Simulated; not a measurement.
# KAg4Sb3, PBE: a self-consistent calculation at fixed positions

Program: an electronic-structure code (development build), plane waves with its own PAW datasets. The cell is a known structure type with other elements put in, at an estimated volume. It was generated, and needn't be a real material.

## Input

Lengths are in Å, energies in eV and positions fractional. Keys for the starting density, mixing and convergence are left out.

```yaml
crystal:
  lattice:
    - [4.50319, 0.0, 0.0]
    - [-2.251595, 3.899882, 0.0]
    - [-2.251595, 1.299961, 12.199462]
  atoms:
    - { symbol: K, position: [0.5, 0.5, 0.5] }
    - { symbol: Ag, position: [0.09027, 0.90973, 0.27081] }
    - { symbol: Ag, position: [0.90973, 0.09027, 0.72919] }
    - { symbol: Ag, position: [0.30177, 0.69823, 0.90531] }
    - { symbol: Ag, position: [0.69823, 0.30177, 0.09469] }
    - { symbol: Sb, position: [0.22904, 0.77096, 0.68712] }
    - { symbol: Sb, position: [0.77096, 0.22904, 0.31288] }
    - { symbol: Sb, position: [0.0, 0.0, 0.0] }
kpoints:
  mp_grid: { grid: [5, 5, 2], shift: [0.0, 0.0, 0.5] }
magnetization:
  spin_polarized: false
scf:
  occupations: { method: fermi_dirac, width: 0.011 }
  lower_state_search: "off"
hamiltonian:
  pseudopotentials: { kind: paw }
  xc: pbe
basis:
  ecutwfc: 420
```

## Result

- Free energy: -51353.0283 eV per cell, -6419.1285 eV per atom (its zero depends on the PAW datasets)
- Energy extrapolated to zero smearing: -51353.0274 eV per cell
- Valence electrons: 130
- k-points at the start of the run: 15
- Spin: not polarised

Electrons near each atom are the smooth valence density's integral over a sphere (radii in Å: K 1.40, Ag 1.40, Sb 1.40). The spheres may overlap, only waves up to 11 Å⁻¹ are summed, and the values aren't ionic charges.

| Atom | Electrons |
|---|---|
| K 1 | 7.86 |
| Ag 2 | 18.14 |
| Ag 3 | 18.14 |
| Ag 4 | 18.06 |
| Ag 5 | 18.06 |
| Sb 6 | 13.23 |
| Sb 7 | 13.23 |
| Sb 8 | 13.04 |

Long-wave Fourier components of the smooth valence density, as its integral over the cell times exp(-iG·r), in electrons:

| h k l | d, Å | Re | Im |
|---|---|---|---|
| 0 0 1 | 12.200 | 20.5 | 0.00 |
| 0 0 2 | 6.100 | -18.1 | 0.00 |
| 0 0 3 | 4.066 | 30.1 | 0.00 |
| 0 1 0 | 3.878 | 22.6 | 0.00 |
| 1 -1 -1 | 3.878 | 22.6 | 0.00 |
| 1 0 0 | 3.878 | 22.6 | 0.00 |
| 0 1 1 | 3.814 | -14.7 | 0.00 |
| 1 0 -1 | 3.814 | -14.7 | 0.00 |
| 1 -1 0 | 3.814 | -14.7 | 0.00 |
| 0 1 -1 | 3.588 | 22.7 | 0.00 |
| 1 0 1 | 3.588 | 22.7 | 0.00 |
| 1 -1 -2 | 3.588 | 22.7 | 0.00 |
| 0 1 2 | 3.442 | -37.5 | 0.00 |
| 1 0 -2 | 3.442 | -37.5 | 0.00 |

This state isn't known to be the ground state.
